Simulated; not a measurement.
# Nb2Te4, PBE with spin-orbit coupling: a self-consistent calculation at fixed positions

Program: an electronic-structure code (development build), plane waves with its own PAW datasets. The cell is a known structure type with other elements put in, then strained and with its atoms displaced. It was generated, and needn't be a real material.

## Input

Lengths are in Å, energies in eV and positions fractional. Keys for the starting density, mixing and convergence are left out.

```yaml
crystal:
  lattice:
    - [-0.084697, 5.794832, 0.126595]
    - [5.12019, -2.971785, -0.04149]
    - [-0.024623, -0.12551, -5.678487]
  atoms:
    - { symbol: Nb, position: [0.205906, 0.027972, 0.745006], spin: 1, spin_axis: [-0.01461, 0.99965, 0.02184] }
    - { symbol: Nb, position: [0.854851, 0.050199, 0.273217], spin: 1, spin_axis: [-0.01461, 0.99965, 0.02184] }
    - { symbol: Te, position: [0.959018, 0.41691, 0.755564] }
    - { symbol: Te, position: [0.100705, 0.658711, 0.216259] }
    - { symbol: Te, position: [0.486384, 0.286246, 0.2074] }
    - { symbol: Te, position: [0.494279, 0.62917, 0.732855] }
kpoints:
  mp_grid: { grid: [4, 4, 3], shift: [0.5, 0.5, 0.5] }
magnetization:
  noncollinear: true
  spin_orbit: true
scf:
  occupations: { method: fermi_dirac }
hamiltonian:
  pseudopotentials: { kind: paw_fr }
  xc: pbe
basis:
  ecutwfc: 420
```

## Result

- Free energy: -37033.6358 eV per cell, -6172.2726 eV per atom (its zero depends on the PAW datasets)
- Energy extrapolated to zero smearing: -37033.5343 eV per cell
- Valence electrons: 90
- k-points at the start of the run: 48
- Spin: spinor wavefunctions
- Total spin moment of the cell: about (0.0, 0.1, 0.0) μB

Electrons near each atom are the smooth valence density's integral over a sphere (radii in Å: Nb 1.40, Te 1.40). The spheres may overlap, only waves up to 11 Å⁻¹ are summed, and the values aren't ionic charges. The spin moments are the program's own, under a smooth weight round each atom that overlaps its neighbours', so an atom can show some of a neighbour's spin and they needn't add up to the total.

| Atom | Electrons | Spin moment (x, y, z), μB |
|---|---|---|
| Nb 1 | 10.95 | 0.10, 0.55, 0.03 |
| Nb 2 | 10.90 | -0.10, -0.57, -0.01 |
| Te 3 | 14.10 | 0.00, 0.01, 0.00 |
| Te 4 | 14.05 | 0.00, 0.01, 0.00 |
| Te 5 | 14.05 | 0.00, 0.01, 0.00 |
| Te 6 | 14.07 | 0.00, 0.00, 0.00 |

Long-wave Fourier components of the smooth valence density, as its integral over the cell times exp(-iG·r), in electrons:

| h k l | d, Å | Re | Im |
|---|---|---|---|
| 0 0 1 | 5.674 | 3.52 | 0.78 |
| 1 -1 0 | 5.094 | -4.14 | -3.42 |
| 0 1 0 | 5.076 | -10.6 | -3.70 |
| 1 0 0 | 4.966 | 5.91 | -7.57 |
| 1 -1 -1 | 3.856 | 7.13 | -9.87 |
| 1 0 -1 | 3.818 | -5.04 | -1.07 |
| 0 1 -1 | 3.801 | 2.10 | 6.99 |
| 0 1 1 | 3.765 | -7.76 | -10.0 |
| 1 -1 1 | 3.728 | -13.0 | -0.98 |
| 1 0 1 | 3.660 | 4.12 | -3.29 |
| 1 -2 0 | 2.960 | 21.3 | -0.69 |
| 2 -1 0 | 2.894 | -35.2 | 4.86 |
| 1 1 0 | 2.885 | 7.92 | 2.48 |
| 0 0 2 | 2.837 | -45.4 | -8.00 |

This state isn't known to be the ground state.
